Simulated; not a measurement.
# Na2Zn2As2, a composed functional: a self-consistent calculation at fixed positions

Program: an electronic-structure code (development build), plane waves with its own PAW datasets. The cell is a known structure type with other elements put in, at an estimated volume. It was generated, and needn't be a real material.

## Input

Lengths are in Å, energies in eV and positions fractional. Keys for the starting density, mixing and convergence are left out.

```yaml
crystal:
  lattice:
    - [4.0593, 0.0, 0.0]
    - [-2.02965, 3.515461, 0.0]
    - [0.0, 0.0, 9.38825]
  atoms:
    - { symbol: Na, position: [0.0, 0.0, 0.0] }
    - { symbol: Na, position: [0.0, 0.0, 0.5] }
    - { symbol: Zn, position: [0.3333, 0.6667, 0.75] }
    - { symbol: Zn, position: [0.6666, 0.3333, 0.25] }
    - { symbol: As, position: [0.3333, 0.6667, 0.25] }
    - { symbol: As, position: [0.6666, 0.3333, 0.75] }
kpoints:
  mp_grid: { grid: [4, 4, 1], shift: [0, 0, 0] }
magnetization:
  spin_polarized: false
scf:
  occupations: { method: fermi_dirac, width: 0.0375 }
hamiltonian:
  pseudopotentials: { kind: paw }
  xc: { preset: r2scan0, exx: 0.399 }
basis:
  ecutwfc: 500
```

## Result

The hybrid ran on the mesh above. Its free energy and density were then corrected to a 5×5×2 mesh, by adding the change that an r2SCAN run showed between the two meshes.

- Free energy: -19352.9898 eV per cell, -3225.4983 eV per atom (its zero depends on the PAW datasets)
- Valence electrons: 72
- k-points at the start of the run: 7
- Spin: not polarised

Electrons near each atom are the smooth valence density's integral over a sphere (radii in Å: Na 1.40, Zn 1.40, As 1.40). The spheres may overlap, only waves up to 11 Å⁻¹ are summed, and the values aren't ionic charges.

| Atom | Electrons |
|---|---|
| Na 1 | 8.18 |
| Na 2 | 8.18 |
| Zn 3 | 11.50 |
| Zn 4 | 11.50 |
| As 5 | 14.28 |
| As 6 | 14.28 |

Long-wave Fourier components of the smooth valence density, as the integral over the cell of the density times exp(-iG·r), in electrons:

| h k l | d, Å | Re | Im |
|---|---|---|---|
| 0 0 2 | 4.694 | -30.4 | 0.00 |
| 0 1 0 | 3.515 | -6.20 | 0.00 |
| 1 0 0 | 3.515 | -6.21 | -0.01 |
| 1 -1 0 | 3.515 | -6.21 | -0.01 |
| 0 1 1 | 3.292 | 3.32 | 0.00 |
| 0 1 -1 | 3.292 | -3.32 | 0.00 |
| 1 0 1 | 3.292 | -3.31 | 0.00 |
| 1 0 -1 | 3.292 | 3.31 | 0.00 |
| 1 -1 1 | 3.292 | 3.31 | 0.00 |
| 1 -1 -1 | 3.292 | -3.31 | 0.00 |
| 0 1 2 | 2.814 | 30.8 | 0.00 |
| 0 1 -2 | 2.814 | 30.8 | 0.00 |
| 1 0 2 | 2.814 | 30.8 | 0.01 |
| 1 0 -2 | 2.814 | 30.8 | 0.01 |

This state isn't known to be the ground state.
